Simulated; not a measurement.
# MoKRb2F6, PBE: a self-consistent calculation at fixed positions

Program: an electronic-structure code (development build), plane waves with its own PAW datasets. The cell is strained, with displaced atoms. It was generated, and needn't be a real material.

## Input

Lengths are in Å, energies in eV and positions fractional. Keys for the starting density, mixing and convergence are left out.

```yaml
crystal:
  lattice:
    - [-0.055649, 4.379769, 4.501024]
    - [4.25497, 0.055779, 4.389596]
    - [4.582658, 4.59603, -0.27191]
  atoms:
    - { symbol: Mo, position: [0.994622, 0.005087, 0.996306] }
    - { symbol: K, position: [0.508289, 0.494192, 0.496282] }
    - { symbol: Rb, position: [0.251878, 0.250782, 0.243049] }
    - { symbol: Rb, position: [0.752887, 0.746256, 0.763272] }
    - { symbol: F, position: [0.774992, 0.229483, 0.216633] }
    - { symbol: F, position: [0.237512, 0.778253, 0.212045] }
    - { symbol: F, position: [0.235812, 0.77369, 0.766781] }
    - { symbol: F, position: [0.776504, 0.217622, 0.778219] }
    - { symbol: F, position: [0.223026, 0.231186, 0.769698] }
    - { symbol: F, position: [0.772904, 0.760994, 0.239234] }
kpoints:
  mp_grid: { grid: [4, 4, 3], shift: [0.5, 0.0, 0.0] }
magnetization:
  spin_polarized: false
scf:
  occupations: { method: fermi_dirac }
  lower_state_search: "off"
hamiltonian:
  pseudopotentials: { kind: paw }
  xc: pbe
basis:
  ecutwfc: 420
```

## Result

- Free energy: -17886.7064 eV per cell, -1788.6706 eV per atom (its zero depends on the PAW datasets)
- Energy extrapolated to zero smearing: -17886.5087 eV per cell
- Valence electrons: 83
- k-points at the start of the run: 24
- Spin: not polarised

Electrons near each atom are the smooth valence density's integral over a sphere (radii in Å: Mo 1.40, K 1.40, Rb 1.40, F 0.96). The spheres may overlap, only waves up to 11 Å⁻¹ are summed, and the values aren't ionic charges.

| Atom | Electrons |
|---|---|
| Mo 1 | 12.96 |
| K 2 | 7.97 |
| Rb 3 | 7.44 |
| Rb 4 | 7.44 |
| F 5 | 6.74 |
| F 6 | 6.72 |
| F 7 | 6.72 |
| F 8 | 6.75 |
| F 9 | 6.70 |
| F 10 | 6.70 |

Long-wave Fourier components of the smooth valence density, as its integral over the cell times exp(-iG·r), in electrons:

| h k l | d, Å | Re | Im |
|---|---|---|---|
| 0 0 1 | 5.503 | 11.0 | 0.22 |
| 1 0 0 | 5.160 | 9.17 | 0.60 |
| 1 1 1 | 5.084 | 9.25 | 0.28 |
| 0 1 0 | 4.993 | 9.09 | -0.50 |
| 1 1 0 | 4.567 | 18.0 | -1.44 |
| 1 0 1 | 4.452 | 18.3 | 1.01 |
| 0 1 1 | 4.429 | 18.1 | 0.44 |
| 1 0 -1 | 3.321 | 12.5 | -0.64 |
| 0 1 -1 | 3.240 | 12.4 | -1.23 |
| 1 1 2 | 3.237 | 12.6 | -1.04 |
| 2 1 1 | 3.139 | 11.7 | -0.16 |
| 1 2 1 | 3.055 | 11.1 | -0.16 |
| 1 -1 0 | 3.051 | 11.2 | 0.58 |
| 1 1 -1 | 2.849 | 2.66 | -0.54 |

This state isn't known to be the ground state.
